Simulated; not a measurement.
# Zr2Sb4Ba2, r2SCAN: a self-consistent calculation at fixed positions

Program: an electronic-structure code (development build), plane waves with its own PAW datasets. The cell is a known structure type with other elements put in, at an estimated volume. It was generated, and needn't be a real material.

## Input

Lengths are in Å, energies in eV and positions fractional. Keys for the starting density, mixing and convergence are left out.

```yaml
crystal:
  lattice:
    - [0.0, 4.539616, 0.0]
    - [4.539616, 0.0, 0.0]
    - [2.269808, 2.269808, -12.195835]
  atoms:
    - { symbol: Zr, position: [0.75, 0.25, 0.5] }
    - { symbol: Zr, position: [0.25, 0.75, 0.5] }
    - { symbol: Sb, position: [0.5, 0.0, 0.0] }
    - { symbol: Sb, position: [0.0, 0.5, 0.0] }
    - { symbol: Sb, position: [0.3179, 0.3179, 0.3642] }
    - { symbol: Sb, position: [0.6821, 0.6821, 0.6358] }
    - { symbol: Ba, position: [0.1123, 0.1123, 0.7754] }
    - { symbol: Ba, position: [0.8877, 0.8877, 0.2246] }
kpoints:
  mp_grid: { grid: [4, 4, 2], shift: [0.5, 0.5, 0.5] }
magnetization:
  spin_polarized: false
scf:
  occupations: { method: fermi_dirac }
  lower_state_search: "off"
hamiltonian:
  pseudopotentials: { kind: paw }
  xc: r2scan
basis:
  ecutwfc: 500
```

## Result

- Free energy: -46321.8950 eV per cell, -5790.2369 eV per atom (its zero depends on the PAW datasets)
- Energy extrapolated to zero smearing: -46321.8156 eV per cell
- Valence electrons: 104
- k-points at the start of the run: 10
- Spin: not polarised

Electrons near each atom are the smooth valence density's integral over a sphere (radii in Å: Zr 1.40, Sb 1.40, Ba 1.40). The spheres may overlap, only waves up to 11 Å⁻¹ are summed, and the values aren't ionic charges.

| Atom | Electrons |
|---|---|
| Zr 1 | 10.14 |
| Zr 2 | 10.14 |
| Sb 3 | 13.04 |
| Sb 4 | 13.04 |
| Sb 5 | 13.44 |
| Sb 6 | 13.44 |
| Ba 7 | 7.37 |
| Ba 8 | 7.37 |

Long-wave Fourier components of the smooth valence density, as its integral over the cell times exp(-iG·r), in electrons:

| h k l | d, Å | Re | Im |
|---|---|---|---|
| 0 0 1 | 12.196 | -9.98 | 0.00 |
| 0 0 2 | 6.098 | 28.2 | 0.00 |
| 0 1 0 | 4.463 | -0.77 | 0.00 |
| 0 1 1 | 4.463 | -0.77 | 0.00 |
| 1 0 0 | 4.463 | -0.77 | 0.00 |
| 1 0 1 | 4.463 | -0.77 | 0.00 |
| 0 0 3 | 4.065 | 19.4 | 0.00 |
| 0 1 2 | 3.964 | 15.5 | 0.00 |
| 0 1 -1 | 3.964 | 15.5 | 0.00 |
| 1 0 2 | 3.964 | 15.5 | 0.00 |
| 1 0 -1 | 3.964 | 15.5 | 0.00 |
| 0 1 3 | 3.323 | -23.8 | 0.00 |
| 0 1 -2 | 3.323 | -23.8 | 0.00 |
| 1 0 3 | 3.323 | -23.8 | 0.00 |

This state isn't known to be the ground state.
